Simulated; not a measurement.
# Mg2Nd2, r2SCAN +U: a self-consistent calculation at fixed positions

Program: an electronic-structure code (development build), plane waves with its own PAW datasets. The cell matches entry 1523334 of the Crystallography Open Database, at 1.001 times its volume per atom.

## Input

Lengths are in Å, energies in eV and positions fractional. Keys for the starting density, mixing and convergence are left out.

```yaml
crystal:
  lattice:
    - [3.86126833, 0.0, 0.0]
    - [0.0, 3.86126833, 0.0]
    - [0.0, 0.0, 7.72253667]
  atoms:
    - { symbol: Mg, position: [0.0, 0.0, 0.0] }
    - { symbol: Mg, position: [0.0, 0.0, 0.5] }
    - { symbol: Nd, position: [0.5, 0.5, 0.25], spin: 3.0 }
    - { symbol: Nd, position: [0.5, 0.5, 0.75], spin: -3.0 }
kpoints:
  mp_grid: { grid: [5, 5, 3], shift: [0.0, 0.0, 0.0] }
magnetization:
  spin_polarized: true
scf:
  occupations: { method: fermi_dirac }
hamiltonian:
  pseudopotentials: { kind: paw }
  xc: r2scan
  hubbard:
    projectors: all-electron-ortho-atomic
    sites: [{ species: Nd, l: f, u_eff: 3.83 }]
basis:
  ecutwfc: 500
```

## Result

- Free energy: -18543.2092 eV per cell, -4635.8023 eV per atom (its zero depends on the PAW datasets)
- Energy extrapolated to zero smearing: -18543.1530 eV per cell
- Valence electrons: 48
- k-points at the start of the run: 38 (the crystal's symmetry wasn't imposed)
- Spin: collinear
- Total spin moment of the cell: about 0.0 μB

Electrons near each atom are the smooth valence density's integral over a sphere (radii in Å: Mg 1.40, Nd 1.40). The spheres may overlap, only waves up to 11 Å⁻¹ are summed, and the values aren't ionic charges. The spin moments are the program's own, from other spheres that don't overlap.

| Atom | Electrons | Spin moment, μB |
|---|---|---|
| Mg 1 | 8.95 | 0.00 |
| Mg 2 | 8.95 | 0.00 |
| Nd 3 | 11.43 | 3.31 |
| Nd 4 | 11.43 | -3.31 |

Long-wave Fourier components of the smooth valence density, as its integral over the cell times exp(-iG·r), in electrons:

| h k l | d, Å | Re | Im |
|---|---|---|---|
| 0 0 2 | 3.861 | -1.10 | 0.00 |
| 0 1 0 | 3.861 | -1.06 | 0.00 |
| 1 0 0 | 3.861 | -1.06 | 0.00 |
| 0 1 2 | 2.730 | 24.8 | 0.00 |
| 0 1 -2 | 2.730 | 24.8 | 0.00 |
| 1 0 2 | 2.730 | 24.8 | 0.00 |
| 1 0 -2 | 2.730 | 24.8 | 0.00 |
| 1 1 0 | 2.730 | 24.8 | 0.00 |
| 1 -1 0 | 2.730 | 24.8 | 0.00 |
| 1 1 2 | 2.229 | 3.98 | 0.00 |
| 1 1 -2 | 2.229 | 3.98 | 0.00 |
| 1 -1 2 | 2.229 | 3.99 | 0.00 |
| 1 -1 -2 | 2.229 | 3.99 | 0.00 |
| 0 0 4 | 1.931 | 17.1 | 0.00 |

This state isn't known to be the ground state. An open f shell has many self-consistent states, and a run often ends in a higher one.
